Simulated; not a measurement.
# BCo, HSE06: a self-consistent calculation at fixed positions

Program: an electronic-structure code (development build), plane waves with its own PAW datasets. The cell is a known structure type with other elements put in, then strained and with its atoms displaced. It was generated, and needn't be a real material.

## Input

Lengths are in Å, energies in eV and positions fractional. Keys for the starting density, mixing and convergence are left out.

```yaml
crystal:
  lattice:
    - [2.565894, -0.002569, 0.025093]
    - [-0.002569, 2.548226, -0.012396]
    - [0.025093, -0.012396, 2.540485]
  atoms:
    - { symbol: B, position: [0.018728, 0.962276, 0.963541] }
    - { symbol: Co, position: [0.567673, 0.544262, 0.499288], spin: 3.0 }
kpoints:
  mp_grid: { grid: [7, 7, 7], shift: [0, 0, 0] }
magnetization:
  spin_polarized: true
scf:
  occupations: { method: methfessel_paxton, width: 0.0843 }
hamiltonian:
  pseudopotentials: { kind: paw }
  xc: hse06
basis:
  ecutwfc: 420
```

## Result

- Free energy: -5279.4989 eV per cell, -2639.7494 eV per atom (its zero depends on the PAW datasets)
- Energy extrapolated to zero smearing: -5279.4989 eV per cell
- Valence electrons: 20
- k-points at the start of the run: 172
- Spin: collinear
- Total spin moment of the cell: about 0.0 μB

Electrons near each atom are the smooth valence density's integral over a sphere (radii in Å: B 1.15, Co 1.39). The spheres may overlap, only waves up to 11 Å⁻¹ are summed, and the values aren't ionic charges. The spin moments are the program's own, from other spheres that don't overlap.

| Atom | Electrons | Spin moment, μB |
|---|---|---|
| B 1 | 2.86 | -0.01 |
| Co 2 | 17.62 | 0.06 |

Long-wave Fourier components of the smooth valence density, as the integral over the cell of the density times exp(-iG·r), in electrons:

| h k l | d, Å | Re | Im |
|---|---|---|---|
| 1 0 0 | 2.566 | -9.59 | 4.71 |
| 0 1 0 | 2.548 | -10.2 | 3.46 |
| 0 0 1 | 2.540 | -10.6 | 0.19 |
| 1 0 1 | 1.823 | 8.24 | -3.53 |
| 1 -1 0 | 1.810 | 8.82 | -1.37 |
| 0 1 -1 | 1.808 | 8.58 | -2.41 |
| 1 1 0 | 1.806 | 6.83 | -5.54 |
| 0 1 1 | 1.790 | 8.45 | -2.20 |
| 1 0 -1 | 1.788 | 8.00 | -3.64 |
| 1 -1 1 | 1.488 | -6.92 | 0.99 |
| 1 1 1 | 1.477 | -5.33 | 4.50 |
| 1 1 -1 | 1.467 | -5.23 | 4.50 |
| 1 -1 -1 | 1.460 | -6.77 | 1.02 |
| 2 0 0 | 1.283 | 3.67 | -4.20 |

A later search on this cell and these settings reached a state 13 meV per atom lower, so the state above isn't the ground state.
